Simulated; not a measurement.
# Tl4As6I2, PBE: a self-consistent calculation at fixed positions

Program: an electronic-structure code (development build), plane waves with its own PAW datasets. The cell is a known structure type with other elements put in, then strained and with its atoms displaced. It was generated, and needn't be a real material.

## Input

Lengths are in Å, energies in eV and positions fractional. Keys for the starting density, mixing and convergence are left out.

```yaml
crystal:
  lattice:
    - [4.270913, 4.889684, -0.019116]
    - [4.301834, -4.916873, 0.017285]
    - [1.495119, 0.024915, -8.008688]
  atoms:
    - { symbol: Tl, position: [0.341985, 0.116965, 0.71063] }
    - { symbol: Tl, position: [0.904238, 0.591522, 0.78471] }
    - { symbol: Tl, position: [0.605501, 0.897335, 0.304415] }
    - { symbol: Tl, position: [0.100292, 0.416976, 0.182031] }
    - { symbol: As, position: [0.155637, 0.09763, 0.037483] }
    - { symbol: As, position: [0.947339, 0.834344, 0.497914] }
    - { symbol: As, position: [0.85012, 0.945535, 0.972676] }
    - { symbol: As, position: [0.046689, 0.181576, 0.540963] }
    - { symbol: As, position: [0.809597, 0.1716, 0.775934] }
    - { symbol: As, position: [0.246282, 0.810178, 0.277806] }
    - { symbol: I, position: [0.381316, 0.58323, 0.768928] }
    - { symbol: I, position: [0.629679, 0.371892, 0.261319] }
kpoints:
  mp_grid: { grid: [3, 3, 3], shift: [0.5, 0.5, 0.5] }
magnetization:
  spin_polarized: false
scf:
  occupations: { method: fermi_dirac }
  lower_state_search: "off"
hamiltonian:
  pseudopotentials: { kind: paw }
  xc: pbe
basis:
  ecutwfc: 420
```

## Result

- Free energy: -89936.6150 eV per cell, -7494.7179 eV per atom (its zero depends on the PAW datasets)
- Energy extrapolated to zero smearing: -89936.5668 eV per cell
- Valence electrons: 176
- k-points at the start of the run: 14
- Spin: not polarised

Electrons near each atom are the smooth valence density's integral over a sphere (radii in Å: Tl 1.40, As 1.40, I 1.40). The spheres may overlap, only waves up to 11 Å⁻¹ are summed, and the values aren't ionic charges.

| Atom | Electrons |
|---|---|
| Tl 1 | 11.35 |
| Tl 2 | 11.35 |
| Tl 3 | 11.39 |
| Tl 4 | 11.32 |
| As 5 | 14.20 |
| As 6 | 14.10 |
| As 7 | 14.48 |
| As 8 | 14.29 |
| As 9 | 14.45 |
| As 10 | 14.11 |
| I 11 | 15.10 |
| I 12 | 15.10 |

Long-wave Fourier components of the smooth valence density, as its integral over the cell times exp(-iG·r), in electrons:

| h k l | d, Å | Re | Im |
|---|---|---|---|
| 0 0 1 | 8.008 | 1.06 | 3.60 |
| 0 1 0 | 6.415 | 22.5 | -6.81 |
| 1 0 0 | 6.367 | 28.5 | -2.68 |
| 1 0 1 | 5.374 | -5.06 | 9.59 |
| 0 1 1 | 5.373 | 8.71 | -7.21 |
| 1 -1 0 | 4.903 | 14.9 | 7.63 |
| 0 1 -1 | 4.706 | -8.84 | -5.45 |
| 1 0 -1 | 4.668 | 4.78 | -8.38 |
| 1 1 0 | 4.213 | 19.3 | -2.05 |
| 1 -1 1 | 4.196 | -6.89 | 19.2 |
| 1 -1 -1 | 4.168 | 13.2 | -4.97 |
| 1 1 1 | 4.048 | -7.14 | 2.23 |
| 0 0 2 | 4.004 | -31.5 | 4.12 |
| 1 0 2 | 3.633 | 22.4 | -9.34 |

This state isn't known to be the ground state.
